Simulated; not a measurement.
# Mg2Si, HSE06: a self-consistent calculation at fixed positions

Program: an electronic-structure code (development build), plane waves with its own PAW datasets. The cell is strained, with displaced atoms. It was generated, and needn't be a real material.

## Input

Lengths are in Å, energies in eV and positions fractional. Keys for the starting density, mixing and convergence are left out.

```yaml
crystal:
  lattice:
    - [-0.004033, 3.310087, 3.272641]
    - [3.313112, 0.00501, 3.263598]
    - [3.301778, 3.28971, 0.016344]
  atoms:
    - { symbol: Mg, position: [0.265853, 0.258179, 0.210822] }
    - { symbol: Mg, position: [0.751914, 0.749416, 0.753481] }
    - { symbol: Si, position: [0.984595, 0.025048, 0.014929] }
kpoints:
  mp_grid: { grid: [3, 3, 3], shift: [0, 0, 0] }
magnetization:
  spin_polarized: false
scf:
  occupations: { method: fermi_dirac }
hamiltonian:
  pseudopotentials: { kind: paw }
  xc: hse06
basis:
  ecutwfc: 420
```

## Result

The hybrid ran on the mesh above. Its free energy and density were then corrected to a 5×5×5 mesh, by adding the change that a PBE run showed between the two meshes.

- Free energy: -4484.8401 eV per cell, -1494.9467 eV per atom (its zero depends on the PAW datasets)
- Valence electrons: 24
- k-points at the start of the run: 14
- Spin: not polarised

Electrons near each atom are the smooth valence density's integral over a sphere (radii in Å: Mg 1.40, Si 1.40). The spheres may overlap, only waves up to 11 Å⁻¹ are summed, and the values aren't ionic charges.

| Atom | Electrons |
|---|---|
| Mg 1 | 8.83 |
| Mg 2 | 8.82 |
| Si 3 | 3.23 |

Long-wave Fourier components of the smooth valence density, as its integral over the cell times exp(-iG·r), in electrons:

| h k l | d, Å | Re | Im |
|---|---|---|---|
| 1 0 0 | 3.810 | 1.25 | 0.24 |
| 1 1 1 | 3.804 | 0.93 | -0.35 |
| 0 1 0 | 3.796 | 1.46 | -0.30 |
| 0 0 1 | 3.779 | 3.94 | 0.04 |
| 0 1 1 | 3.309 | -13.2 | -1.69 |
| 1 0 1 | 3.297 | -13.2 | -0.82 |
| 1 1 0 | 3.260 | -13.1 | 1.08 |
| 1 -1 0 | 2.341 | 12.8 | -0.34 |
| 1 1 2 | 2.330 | 12.4 | 1.72 |
| 2 1 1 | 2.327 | 12.8 | -0.31 |
| 1 2 1 | 2.325 | 12.7 | 0.05 |
| 1 0 -1 | 2.320 | 12.4 | -2.03 |
| 0 1 -1 | 2.309 | 12.4 | -1.69 |
| 1 -1 -1 | 1.995 | 1.60 | -0.24 |

This state isn't known to be the ground state.
